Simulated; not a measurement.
# NGeOs3, CAM-B3LYP: a self-consistent calculation at fixed positions

Program: an electronic-structure code (development build), plane waves with its own PAW datasets. The cell is a known structure type with other elements put in, at an estimated volume. It was generated, and needn't be a real material.

## Input

Lengths are in Å, energies in eV and positions fractional. Keys for the starting density, mixing and convergence are left out.

```yaml
crystal:
  lattice:
    - [4.054562, 0.0, 0.0]
    - [0.0, 4.054562, 0.0]
    - [0.0, 0.0, 4.054562]
  atoms:
    - { symbol: "N", position: [0.5, 0.5, 0.5] }
    - { symbol: Ge, position: [0.0, 0.0, 0.0] }
    - { symbol: Os, position: [0.0, 0.5, 0.5] }
    - { symbol: Os, position: [0.5, 0.0, 0.5] }
    - { symbol: Os, position: [0.5, 0.5, 0.0] }
kpoints:
  mp_grid: { grid: [3, 3, 3], shift: [0, 0, 0] }
magnetization:
  spin_polarized: false
scf:
  occupations: { method: fermi_dirac }
hamiltonian:
  pseudopotentials: { kind: paw }
  xc: cam_b3lyp
basis:
  ecutwfc: 420
```

## Result

The hybrid ran on the mesh above. Its free energy and density were then corrected to a 5×5×5 mesh, by adding the change that a BLYP run showed between the two meshes.

- Free energy: -38925.0029 eV per cell, -7785.0006 eV per atom (its zero depends on the PAW datasets)
- Valence electrons: 67
- k-points at the start of the run: 4
- Spin: not polarised

Electrons near each atom are the smooth valence density's integral over a sphere (radii in Å: N 1.02, Ge 1.40, Os 1.40). The spheres may overlap, only waves up to 11 Å⁻¹ are summed, and the values aren't ionic charges.

| Atom | Electrons |
|---|---|
| N 1 | 5.41 |
| Ge 2 | 12.88 |
| Os 3 | 15.12 |
| Os 4 | 15.12 |
| Os 5 | 15.12 |

Long-wave Fourier components of the smooth valence density, as its integral over the cell times exp(-iG·r), in electrons:

| h k l | d, Å | Re | Im |
|---|---|---|---|
| 0 0 1 | 4.055 | -4.26 | 0.00 |
| 0 1 0 | 4.055 | -4.26 | 0.00 |
| 1 0 0 | 4.055 | -4.26 | 0.00 |
| 0 1 1 | 2.867 | 3.68 | 0.00 |
| 0 1 -1 | 2.867 | 3.68 | 0.00 |
| 1 0 1 | 2.867 | 3.68 | 0.00 |
| 1 0 -1 | 2.867 | 3.68 | 0.00 |
| 1 1 0 | 2.867 | 3.68 | 0.00 |
| 1 -1 0 | 2.867 | 3.68 | 0.00 |
| 1 1 1 | 2.341 | 25.6 | 0.00 |
| 1 1 -1 | 2.341 | 25.6 | 0.00 |
| 1 -1 1 | 2.341 | 25.6 | 0.00 |
| 1 -1 -1 | 2.341 | 25.6 | 0.00 |
| 0 0 2 | 2.027 | 25.2 | 0.00 |

This state isn't known to be the ground state.
